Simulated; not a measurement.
# Lu2Rh3Ir, PBE: a self-consistent calculation at fixed positions

Program: an electronic-structure code (development build), plane waves with its own PAW datasets. The cell is a crystal's, with a point defect. It was generated, and needn't be a real material.

## Input

Lengths are in Å, energies in eV and positions fractional. Keys for the starting density, mixing and convergence are left out.

```yaml
crystal:
  lattice:
    - [-0.090002, 3.923043, 3.692813]
    - [3.603251, -0.013526, 3.616336]
    - [3.625454, 3.868769, -0.035728]
  atoms:
    - { symbol: Lu, position: [0.989101, 0.984691, 0.015605] }
    - { symbol: Lu, position: [0.258164, 0.254626, 0.222491] }
    - { symbol: Rh, position: [0.626867, 0.617639, 0.623829] }
    - { symbol: Rh, position: [0.136106, 0.601774, 0.6249] }
    - { symbol: Rh, position: [0.621867, 0.629875, 0.117662] }
    - { symbol: Ir, position: [0.622837, 0.148174, 0.612367] }
kpoints:
  mp_grid: { grid: [4, 4, 4], shift: [0.5, 0.0, 0.0] }
magnetization:
  spin_polarized: false
scf:
  occupations: { method: fermi_dirac }
  lower_state_search: "off"
hamiltonian:
  pseudopotentials: { kind: paw }
  xc: pbe
basis:
  ecutwfc: 420
```

## Result

- Free energy: -60612.9525 eV per cell, -10102.1588 eV per atom (its zero depends on the PAW datasets)
- Energy extrapolated to zero smearing: -60612.8822 eV per cell
- Valence electrons: 118
- k-points at the start of the run: 32
- Spin: not polarised

Electrons near each atom are the smooth valence density's integral over a sphere (radii in Å: Lu 1.40, Rh 1.40, Ir 1.40). The spheres may overlap, only waves up to 11 Å⁻¹ are summed, and the values aren't ionic charges.

| Atom | Electrons |
|---|---|
| Lu 1 | 22.94 |
| Lu 2 | 22.96 |
| Rh 3 | 16.50 |
| Rh 4 | 16.43 |
| Rh 5 | 16.45 |
| Ir 6 | 16.14 |

Long-wave Fourier components of the smooth valence density, as its integral over the cell times exp(-iG·r), in electrons:

| h k l | d, Å | Re | Im |
|---|---|---|---|
| 1 0 0 | 4.405 | -0.39 | -1.02 |
| 0 0 1 | 4.323 | 4.70 | -3.72 |
| 0 1 0 | 4.282 | -2.53 | -1.89 |
| 1 1 1 | 4.262 | -0.05 | 2.78 |
| 1 0 1 | 3.902 | 1.26 | -2.39 |
| 1 1 0 | 3.671 | 0.69 | 3.92 |
| 0 1 1 | 3.658 | 3.25 | -3.24 |
| 1 -1 0 | 2.692 | 33.1 | -0.20 |
| 2 1 1 | 2.688 | 30.9 | 2.64 |
| 0 1 -1 | 2.660 | 32.1 | 4.35 |
| 1 1 2 | 2.645 | 30.2 | 3.38 |
| 1 0 -1 | 2.631 | 30.0 | -0.72 |
| 1 2 1 | 2.553 | 31.4 | 6.39 |
| 2 0 1 | 2.351 | 25.4 | 25.3 |

This state isn't known to be the ground state.
